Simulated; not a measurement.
# SmS2Rb, PBE +U: a self-consistent calculation at fixed positions

Program: an electronic-structure code (development build), plane waves with its own PAW datasets. The cell is strained, with displaced atoms. It was generated, and needn't be a real material.

## Input

Lengths are in Å, energies in eV and positions fractional. Keys for the starting density, mixing and convergence are left out.

```yaml
crystal:
  lattice:
    - [2.082414, 3.582428, -0.034801]
    - [-2.006465, 3.538579, 0.020372]
    - [-0.126882, -2.389005, 7.491608]
  atoms:
    - { symbol: Sm, position: [0.506141, 0.493741, 0.515355] }
    - { symbol: S, position: [0.274725, 0.198411, 0.704765] }
    - { symbol: S, position: [0.7377, 0.762579, 0.293306] }
    - { symbol: Rb, position: [0.98239, 0.031356, 0.005462] }
kpoints:
  mp_grid: { grid: [5, 5, 3], shift: [0.0, 0.0, 0.5] }
magnetization:
  spin_polarized: true
scf:
  occupations: { method: fermi_dirac }
hamiltonian:
  pseudopotentials: { kind: paw }
  xc: pbe
  hubbard:
    projectors: all-electron-ortho-atomic
    sites: [{ species: Sm, l: f, u_eff: 3.77 }]
basis:
  ecutwfc: 420
```

## Result

- Free energy: -13321.9032 eV per cell, -3330.4758 eV per atom (its zero depends on the PAW datasets)
- Energy extrapolated to zero smearing: -13321.8988 eV per cell
- Valence electrons: 37
- k-points at the start of the run: 38
- Spin: collinear
- Total spin moment of the cell: about 5.0 μB

Electrons near each atom are the smooth valence density's integral over a sphere (radii in Å: Sm 1.40, S 1.32, Rb 1.40). The spheres may overlap, only waves up to 11 Å⁻¹ are summed, and the values aren't ionic charges. The spin moments are the program's own, from other spheres that don't overlap.

| Atom | Electrons | Spin moment, μB |
|---|---|---|
| Sm 1 | 13.59 | 5.07 |
| S 2 | 5.43 | -0.07 |
| S 3 | 5.35 | -0.09 |
| Rb 4 | 7.50 | 0.00 |

Eigenvalues of the Hubbard occupation matrices (spin up; spin down):

- Sm 1 4f: 0.07 0.11 1.00 1.00 1.00 1.00 1.00; 0.00 0.00 0.00 0.00 0.01 0.01 0.02

Long-wave Fourier components of the smooth valence density, as its integral over the cell times exp(-iG·r), in electrons:

| h k l | d, Å | Re | Im |
|---|---|---|---|
| 0 0 1 | 7.485 | -9.28 | 1.03 |
| 0 0 2 | 3.742 | 9.13 | -2.42 |
| 1 0 0 | 3.519 | -5.66 | 0.95 |
| 1 1 -1 | 3.518 | -3.44 | -1.10 |
| 0 1 0 | 3.482 | -3.50 | -1.19 |
| 1 0 -1 | 3.434 | 8.37 | 1.55 |
| 1 1 0 | 3.390 | 7.90 | -0.95 |
| 0 1 -1 | 3.332 | 7.73 | -0.24 |
| 1 1 -2 | 3.011 | 17.5 | 1.92 |
| 0 1 1 | 3.007 | 17.5 | -0.81 |
| 1 0 1 | 2.983 | 17.9 | -1.01 |
| 1 0 -2 | 2.834 | -1.22 | -0.72 |
| 1 1 1 | 2.785 | -2.55 | 0.46 |
| 0 1 -2 | 2.738 | -2.44 | -2.11 |

This state isn't known to be the ground state. An open f shell has many self-consistent states, and a run often ends in a higher one.
